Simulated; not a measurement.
# Ti2Sb2, PBE +U: a self-consistent calculation at fixed positions

Program: an electronic-structure code (development build), plane waves with its own PAW datasets. The cell is a known structure type with other elements put in, at an estimated volume. It was generated, and needn't be a real material.

## Input

Lengths are in Å, energies in eV and positions fractional. Keys for the starting density, mixing and convergence are left out.

```yaml
crystal:
  lattice:
    - [5.63934658, 2.81967329, 2.81967329]
    - [2.81967329, 5.63934658, 2.81967329]
    - [2.81967329, 2.81967329, 5.63934658]
  atoms:
    - { symbol: Ti, position: [0.0, 0.0, 0.0], spin: 1.0 }
    - { symbol: Ti, position: [0.5, 0.5, 0.5], spin: -1.0 }
    - { symbol: Sb, position: [0.25, 0.25, 0.25] }
    - { symbol: Sb, position: [0.75, 0.75, 0.75] }
kpoints:
  mp_grid: { grid: [5, 5, 5], shift: [0.0, 0.0, 0.0] }
magnetization:
  spin_polarized: true
scf:
  occupations: { method: gaussian, width: 0.0385 }
hamiltonian:
  pseudopotentials: { kind: paw }
  xc: pbe
  hubbard:
    projectors: all-electron-ortho-atomic
    sites: [{ species: Ti, l: d, u_eff: 3.14 }]
basis:
  ecutwfc: 420
```

## Result

- Free energy: -17964.2506 eV per cell, -4491.0627 eV per atom (its zero depends on the PAW datasets)
- Energy extrapolated to zero smearing: -17964.2506 eV per cell
- Valence electrons: 54
- k-points at the start of the run: 63 (the crystal's symmetry wasn't imposed)
- Spin: collinear
- Total spin moment of the cell: about 0.1 μB

Electrons near each atom are the smooth valence density's integral over a sphere (radii in Å: Ti 1.40, Sb 1.40). The spheres may overlap, only waves up to 11 Å⁻¹ are summed, and the values aren't ionic charges. The spin moments are the program's own, from other spheres that don't overlap.

| Atom | Electrons | Spin moment, μB |
|---|---|---|
| Ti 1 | 10.75 | 1.12 |
| Ti 2 | 10.74 | -1.05 |
| Sb 3 | 13.39 | 0.00 |
| Sb 4 | 13.39 | 0.00 |

Long-wave Fourier components of the smooth valence density, as the integral over the cell of the density times exp(-iG·r), in electrons:

| h k l | d, Å | Re | Im |
|---|---|---|---|
| 1 0 0 | 3.401 | -0.04 | 0.00 |
| 0 0 1 | 3.401 | -0.05 | 0.00 |
| 0 1 0 | 3.401 | -0.05 | 0.00 |
| 2 2 2 | 3.256 | -3.70 | 0.00 |
| 1 0 1 | 3.256 | -3.68 | 0.00 |
| 1 1 0 | 3.256 | -3.68 | 0.00 |
| 0 1 1 | 3.256 | -3.62 | 0.00 |
| 2 1 1 | 2.820 | 30.6 | 0.00 |
| 1 1 2 | 2.820 | 30.6 | 0.00 |
| 1 2 1 | 2.820 | 30.7 | 0.00 |
| 2 1 2 | 2.587 | 0.02 | 0.00 |
| 2 2 1 | 2.587 | 0.02 | 0.00 |
| 1 2 2 | 2.587 | 0.15 | 0.00 |
| 3 3 3 | 2.171 | 0.13 | 0.00 |

This state isn't known to be the ground state.
